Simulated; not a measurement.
# Sc4Ru4S8, r2SCAN: a self-consistent calculation at fixed positions

Program: an electronic-structure code (development build), plane waves with its own PAW datasets. The cell is a known structure type with other elements put in, then strained and with its atoms displaced. It was generated, and needn't be a real material.

## Input

Lengths are in Å, energies in eV and positions fractional. Keys for the starting density, mixing and convergence are left out.

```yaml
crystal:
  lattice:
    - [6.319183, -0.000906, -0.007384]
    - [-0.000998, 6.939056, -0.01205]
    - [-1.007215, -0.01118, 6.517341]
  atoms:
    - { symbol: Sc, position: [0.819372, 0.043241, 0.198195] }
    - { symbol: Sc, position: [0.159193, 0.578511, 0.301797] }
    - { symbol: Sc, position: [0.187401, 0.966964, 0.837413] }
    - { symbol: Sc, position: [0.809199, 0.452526, 0.700842] }
    - { symbol: Ru, position: [0.388404, 0.150515, 0.464995] }
    - { symbol: Ru, position: [0.584871, 0.650919, 0.04675] }
    - { symbol: Ru, position: [0.584116, 0.872983, 0.541965] }
    - { symbol: Ru, position: [0.414983, 0.35701, 0.961519] }
    - { symbol: S, position: [0.428368, 0.624229, 0.733617] }
    - { symbol: S, position: [0.579325, 0.131748, 0.788151] }
    - { symbol: S, position: [0.563843, 0.381264, 0.266228] }
    - { symbol: S, position: [0.400915, 0.857952, 0.193868] }
    - { symbol: S, position: [0.077664, 0.252326, 0.504174] }
    - { symbol: S, position: [0.932055, 0.727247, 0.97824] }
    - { symbol: S, position: [0.918577, 0.791961, 0.504618] }
    - { symbol: S, position: [0.090396, 0.275816, 0.997862] }
kpoints:
  mp_grid: { grid: [3, 3, 3], shift: [0.5, 0.0, 0.5] }
magnetization:
  spin_polarized: false
scf:
  occupations: { method: fermi_dirac, width: 0.0101 }
  lower_state_search: "off"
hamiltonian:
  pseudopotentials: { kind: paw }
  xc: r2scan
basis:
  ecutwfc: 500
```

## Result

- Free energy: -39385.7472 eV per cell, -2461.6092 eV per atom (its zero depends on the PAW datasets)
- Energy extrapolated to zero smearing: -39385.7455 eV per cell
- Valence electrons: 156
- k-points at the start of the run: 14
- Spin: not polarised

Electrons near each atom are the smooth valence density's integral over a sphere (radii in Å: Sc 1.40, Ru 1.40, S 1.32). The spheres may overlap, only waves up to 11 Å⁻¹ are summed, and the values aren't ionic charges.

| Atom | Electrons |
|---|---|
| Sc 1 | 9.32 |
| Sc 2 | 9.40 |
| Sc 3 | 9.47 |
| Sc 4 | 9.38 |
| Ru 5 | 15.60 |
| Ru 6 | 15.83 |
| Ru 7 | 15.52 |
| Ru 8 | 15.96 |
| S 9 | 5.72 |
| S 10 | 5.70 |
| S 11 | 5.79 |
| S 12 | 5.71 |
| S 13 | 5.64 |
| S 14 | 5.54 |
| S 15 | 5.57 |
| S 16 | 5.64 |

Long-wave Fourier components of the smooth valence density, as its integral over the cell times exp(-iG·r), in electrons:

| h k l | d, Å | Re | Im |
|---|---|---|---|
| 0 1 0 | 6.939 | 1.12 | 0.39 |
| 0 0 1 | 6.516 | 3.71 | 0.29 |
| 1 0 0 | 6.244 | -31.2 | -2.59 |
| 1 0 -1 | 4.901 | -0.56 | 0.66 |
| 0 1 -1 | 4.758 | -22.7 | 1.72 |
| 0 1 1 | 4.742 | -16.5 | 1.70 |
| 1 -1 0 | 4.643 | 14.9 | -1.73 |
| 1 1 0 | 4.640 | -14.5 | -0.19 |
| 1 0 1 | 4.197 | -3.07 | -2.57 |
| 1 1 -1 | 4.007 | 10.7 | 0.73 |
| 1 -1 -1 | 3.999 | 8.38 | -1.13 |
| 1 -1 1 | 3.596 | 36.7 | -0.35 |
| 1 1 1 | 3.587 | 39.6 | -3.85 |
| 0 2 0 | 3.470 | -0.76 | -0.03 |

This state isn't known to be the ground state.
